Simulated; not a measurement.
# O6Ba2MoMn, r2SCAN: a self-consistent calculation at fixed positions

Program: an electronic-structure code (development build), plane waves with its own PAW datasets. The cell is strained, with displaced atoms. It was generated, and needn't be a real material.

## Input

Lengths are in Å, energies in eV and positions fractional. Keys for the starting density, mixing and convergence are left out.

```yaml
crystal:
  lattice:
    - [-0.07693, 4.164999, 4.145291]
    - [3.977039, 0.045911, 4.02245]
    - [4.025138, 4.090257, -0.002188]
  atoms:
    - { symbol: O, position: [0.747874, 0.250885, 0.274914] }
    - { symbol: O, position: [0.246978, 0.751238, 0.262342] }
    - { symbol: O, position: [0.264243, 0.744046, 0.724056] }
    - { symbol: O, position: [0.758805, 0.269448, 0.715433] }
    - { symbol: O, position: [0.262881, 0.251215, 0.74266] }
    - { symbol: O, position: [0.729978, 0.730344, 0.268463] }
    - { symbol: Ba, position: [0.235703, 0.242779, 0.255987] }
    - { symbol: Ba, position: [0.755901, 0.752914, 0.758594] }
    - { symbol: Mo, position: [0.507596, 0.487614, 0.501897] }
    - { symbol: Mn, position: [0.016196, 0.991448, 0.990559] }
kpoints:
  mp_grid: { grid: [4, 4, 4], shift: [0.5, 0.0, 0.0] }
magnetization:
  spin_polarized: false
scf:
  occupations: { method: fermi_dirac }
  lower_state_search: "off"
hamiltonian:
  pseudopotentials: { kind: paw }
  xc: r2scan
basis:
  ecutwfc: 500
```

## Result

- Free energy: -24220.4408 eV per cell, -2422.0441 eV per atom (its zero depends on the PAW datasets)
- Energy extrapolated to zero smearing: -24220.3418 eV per cell
- Valence electrons: 85
- k-points at the start of the run: 32
- Spin: not polarised

Electrons near each atom are the smooth valence density's integral over a sphere (radii in Å: O 0.95, Ba 1.40, Mo 1.40, Mn 1.40). The spheres may overlap, only waves up to 11 Å⁻¹ are summed, and the values aren't ionic charges.

| Atom | Electrons |
|---|---|
| O 1 | 5.75 |
| O 2 | 5.69 |
| O 3 | 5.74 |
| O 4 | 5.74 |
| O 5 | 5.72 |
| O 6 | 5.74 |
| Ba 7 | 7.39 |
| Ba 8 | 7.39 |
| Mo 9 | 13.62 |
| Mn 10 | 14.41 |

Long-wave Fourier components of the smooth valence density, as its integral over the cell times exp(-iG·r), in electrons:

| h k l | d, Å | Re | Im |
|---|---|---|---|
| 1 0 0 | 4.812 | 1.57 | -0.82 |
| 0 0 1 | 4.697 | -1.97 | 0.75 |
| 1 1 1 | 4.692 | -2.05 | -0.05 |
| 0 1 0 | 4.623 | 1.02 | -0.09 |
| 1 0 1 | 4.103 | 21.3 | -1.91 |
| 1 1 0 | 4.082 | 21.4 | -2.64 |
| 0 1 1 | 4.038 | 21.3 | 2.41 |
| 2 1 1 | 2.937 | 15.1 | -1.86 |
| 1 0 -1 | 2.916 | 15.0 | -2.36 |
| 1 -1 0 | 2.887 | 14.6 | -2.65 |
| 1 1 2 | 2.869 | 15.1 | 0.17 |
| 0 1 -1 | 2.853 | 14.8 | 1.41 |
| 1 2 1 | 2.828 | 14.5 | -0.18 |
| 2 1 0 | 2.503 | 4.77 | -1.15 |

This state isn't known to be the ground state.
